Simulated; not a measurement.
# Sr2F2Zn2P2, PBE0: a self-consistent calculation at fixed positions

Program: an electronic-structure code (development build), plane waves with its own PAW datasets. The cell is strained, with displaced atoms. It was generated, and needn't be a real material.

## Input

Lengths are in Å, energies in eV and positions fractional. Keys for the starting density, mixing and convergence are left out.

```yaml
crystal:
  lattice:
    - [4.193311, 0.010611, 0.09579]
    - [0.010611, 4.113657, 0.026739]
    - [0.214112, 0.059768, 9.065607]
  atoms:
    - { symbol: Sr, position: [0.140771, 0.263159, 0.341783] }
    - { symbol: Sr, position: [0.709057, 0.736222, 0.647791] }
    - { symbol: F, position: [0.300826, 0.780086, 0.486762] }
    - { symbol: F, position: [0.737505, 0.253703, 0.498659] }
    - { symbol: Zn, position: [0.203431, 0.675257, 0.985495] }
    - { symbol: Zn, position: [0.825278, 0.241176, 0.991024] }
    - { symbol: P, position: [0.729202, 0.713557, 0.158784] }
    - { symbol: P, position: [0.264941, 0.24873, 0.832356] }
kpoints:
  mp_grid: { grid: [3, 3, 1], shift: [0, 0, 0] }
magnetization:
  spin_polarized: false
scf:
  occupations: { method: fermi_dirac, width: 0.0825 }
hamiltonian:
  pseudopotentials: { kind: paw }
  xc: pbe0
basis:
  ecutwfc: 420
```

## Result

The hybrid ran on the mesh above. Its free energy and density were then corrected to a 4×5×2 mesh, by adding the change that a PBE run showed between the two meshes.

- Free energy: -16869.3387 eV per cell, -2108.6673 eV per atom (its zero depends on the PAW datasets)
- Valence electrons: 68
- k-points at the start of the run: 5
- Spin: not polarised

Electrons near each atom are the smooth valence density's integral over a sphere (radii in Å: Sr 1.40, F 0.96, Zn 1.40, P 1.39). The spheres may overlap, only waves up to 11 Å⁻¹ are summed, and the values aren't ionic charges.

| Atom | Electrons |
|---|---|
| Sr 1 | 8.08 |
| Sr 2 | 8.02 |
| F 3 | 6.75 |
| F 4 | 6.79 |
| Zn 5 | 11.40 |
| Zn 6 | 11.38 |
| P 7 | 4.47 |
| P 8 | 4.62 |

Long-wave Fourier components of the smooth valence density, as its integral over the cell times exp(-iG·r), in electrons:

| h k l | d, Å | Re | Im |
|---|---|---|---|
| 0 0 1 | 9.058 | 3.62 | 0.83 |
| 0 0 2 | 4.529 | 24.8 | 3.62 |
| 1 0 0 | 4.190 | 6.50 | 0.82 |
| 0 1 0 | 4.113 | -4.58 | -1.24 |
| 1 0 1 | 3.872 | 4.34 | -5.39 |
| 0 1 1 | 3.764 | -9.11 | -1.01 |
| 1 0 -1 | 3.737 | 11.6 | 1.88 |
| 0 1 -1 | 3.727 | 0.12 | -1.20 |
| 1 0 2 | 3.149 | 16.4 | 4.94 |
| 0 1 2 | 3.065 | 9.03 | -0.40 |
| 0 1 -2 | 3.026 | -12.7 | -0.31 |
| 0 0 3 | 3.019 | 10.8 | 2.78 |
| 1 0 -2 | 3.007 | -8.91 | -4.25 |
| 1 1 0 | 2.942 | 12.6 | -4.58 |

This state isn't known to be the ground state.
